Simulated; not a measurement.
# CdSnNa2S4Be, a composed functional: a self-consistent calculation at fixed positions

Program: an electronic-structure code (development build), plane waves with its own PAW datasets. The cell is a crystal's, with a point defect. It was generated, and needn't be a real material.

## Input

Lengths are in Å, energies in eV and positions fractional. Keys for the starting density, mixing and convergence are left out.

```yaml
crystal:
  lattice:
    - [4.840638, 4.781604, 0.051487]
    - [4.76702, -4.709072, 0.09387]
    - [4.737955, 0.057357, -4.674088]
  atoms:
    - { symbol: Cd, position: [0.986241, 0.031972, 0.45726] }
    - { symbol: Sn, position: [0.253584, 0.743877, 0.033604] }
    - { symbol: Na, position: [0.816259, 0.201215, 0.973337] }
    - { symbol: Na, position: [0.499531, 0.488293, 0.524608] }
    - { symbol: S, position: [0.577876, 0.881341, 0.97777] }
    - { symbol: S, position: [0.141874, 0.320966, 0.091178] }
    - { symbol: S, position: [0.364783, 0.08485, 0.495969] }
    - { symbol: S, position: [0.916607, 0.65822, 0.457517] }
    - { symbol: Be, position: [0.385765, 0.997354, 0.095617] }
kpoints:
  mp_grid: { grid: [3, 3, 4], shift: [0.5, 0.5, 0.5] }
magnetization:
  spin_polarized: false
scf:
  occupations: { method: fermi_dirac, width: 0.0498 }
  lower_state_search: "off"
hamiltonian:
  pseudopotentials: { kind: paw }
  xc:
    exchange: { pbe: { weight: 1.0, kappa: 1.264, mu: 0.2307 } }
    correlation: pbesol
total_charge: 2
basis:
  ecutwfc: 420
```

## Result

- Free energy: -21054.5561 eV per cell, -2339.3951 eV per atom (its zero depends on the PAW datasets)
- Energy extrapolated to zero smearing: -21054.5561 eV per cell
- Valence electrons: 76
- k-points at the start of the run: 18
- Spin: not polarised

Electrons near each atom are the smooth valence density's integral over a sphere (radii in Å: Cd 1.40, Sn 1.40, Na 1.40, S 1.32, Be 1.31). The spheres may overlap, only waves up to 11 Å⁻¹ are summed, and the values aren't ionic charges.

| Atom | Electrons |
|---|---|
| Cd 1 | 19.23 |
| Sn 2 | 12.38 |
| Na 3 | 8.17 |
| Na 4 | 8.16 |
| S 5 | 5.81 |
| S 6 | 5.88 |
| S 7 | 5.04 |
| S 8 | 5.27 |
| Be 9 | 2.72 |

Long-wave Fourier components of the smooth valence density, as its integral over the cell times exp(-iG·r), in electrons:

| h k l | d, Å | Re | Im |
|---|---|---|---|
| 1 0 0 | 5.566 | 11.2 | -6.36 |
| 0 1 0 | 5.543 | 15.3 | 0.25 |
| 1 0 1 | 5.493 | -14.4 | -13.6 |
| 0 1 1 | 5.405 | -4.50 | 1.92 |
| 1 1 1 | 4.802 | -6.72 | -3.42 |
| 0 0 1 | 4.745 | -5.42 | -7.93 |
| 1 -1 0 | 4.745 | 5.56 | 8.54 |
| 1 1 0 | 3.425 | 24.5 | -3.41 |
| 2 0 1 | 3.401 | -33.9 | -8.87 |
| 1 -1 1 | 3.371 | -33.0 | 10.5 |
| 0 2 1 | 3.349 | -35.7 | 10.1 |
| 1 -1 -1 | 3.340 | -33.9 | 14.8 |
| 1 1 2 | 3.327 | 23.3 | 2.10 |
| 2 1 1 | 2.923 | -2.04 | -4.11 |

This state isn't known to be the ground state.
